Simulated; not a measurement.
# Sn2RuTeO6, PBE: a self-consistent calculation at fixed positions

Program: an electronic-structure code (development build), plane waves with its own PAW datasets. The cell is a known structure type with other elements put in, then strained and with its atoms displaced. It was generated, and needn't be a real material.

## Input

Lengths are in Å, energies in eV and positions fractional. Keys for the starting density, mixing and convergence are left out.

```yaml
crystal:
  lattice:
    - [-2.613785, 2.618025, 3.912901]
    - [2.82945, -2.599278, 4.052185]
    - [2.589088, 2.574581, -3.899641]
  atoms:
    - { symbol: Sn, position: [0.255061, 0.737356, 0.497202] }
    - { symbol: Sn, position: [0.778129, 0.270506, 0.511115] }
    - { symbol: Ru, position: [0.039994, 0.990755, 0.97991] }
    - { symbol: Te, position: [0.506439, 0.484839, 0.006991] }
    - { symbol: O, position: [0.240877, 0.257263, 0.501527] }
    - { symbol: O, position: [0.243299, 0.751646, 0.020172] }
    - { symbol: O, position: [0.75308, 0.780745, 0.516023] }
    - { symbol: O, position: [0.727194, 0.275386, 0.979404] }
    - { symbol: O, position: [0.265341, 0.222215, 0.008661] }
    - { symbol: O, position: [0.757977, 0.711884, 0.980137] }
kpoints:
  mp_grid: { grid: [4, 4, 5], shift: [0.0, 0.0, 0.0] }
magnetization:
  spin_polarized: false
scf:
  occupations: { method: fermi_dirac }
  lower_state_search: "off"
hamiltonian:
  pseudopotentials: { kind: paw }
  xc: pbe
basis:
  ecutwfc: 420
```

## Result

- Free energy: -28297.1667 eV per cell, -2829.7167 eV per atom (its zero depends on the PAW datasets)
- Energy extrapolated to zero smearing: -28297.0911 eV per cell
- Valence electrons: 96
- k-points at the start of the run: 42
- Spin: not polarised

Electrons near each atom are the smooth valence density's integral over a sphere (radii in Å: Sn 1.40, Ru 1.40, Te 1.40, O 0.95). The spheres may overlap, only waves up to 11 Å⁻¹ are summed, and the values aren't ionic charges.

| Atom | Electrons |
|---|---|
| Sn 1 | 12.04 |
| Sn 2 | 12.06 |
| Ru 3 | 17.19 |
| Te 4 | 16.09 |
| O 5 | 5.84 |
| O 6 | 5.95 |
| O 7 | 5.93 |
| O 8 | 6.04 |
| O 9 | 5.94 |
| O 10 | 5.71 |

Long-wave Fourier components of the smooth valence density, as its integral over the cell times exp(-iG·r), in electrons:

| h k l | d, Å | Re | Im |
|---|---|---|---|
| 0 1 0 | 4.595 | -2.08 | -0.45 |
| 1 0 -1 | 4.364 | 0.54 | -4.43 |
| 1 0 0 | 4.359 | 1.17 | -2.71 |
| 0 1 -1 | 4.338 | -0.03 | -2.10 |
| 1 1 -1 | 3.978 | 12.9 | -1.94 |
| 1 -1 0 | 3.765 | 12.3 | -6.51 |
| 0 0 1 | 3.729 | 12.9 | 2.34 |
| 0 2 -1 | 2.783 | 24.7 | -1.73 |
| 1 1 0 | 2.779 | 23.9 | -3.35 |
| 1 -1 -1 | 2.706 | 22.4 | -10.9 |
| 2 0 -1 | 2.688 | 21.6 | -7.23 |
| 1 1 -2 | 2.666 | 21.9 | -4.15 |
| 1 -1 1 | 2.596 | 22.3 | -8.52 |
| 1 2 -1 | 2.435 | 2.50 | -3.99 |

This state isn't known to be the ground state.
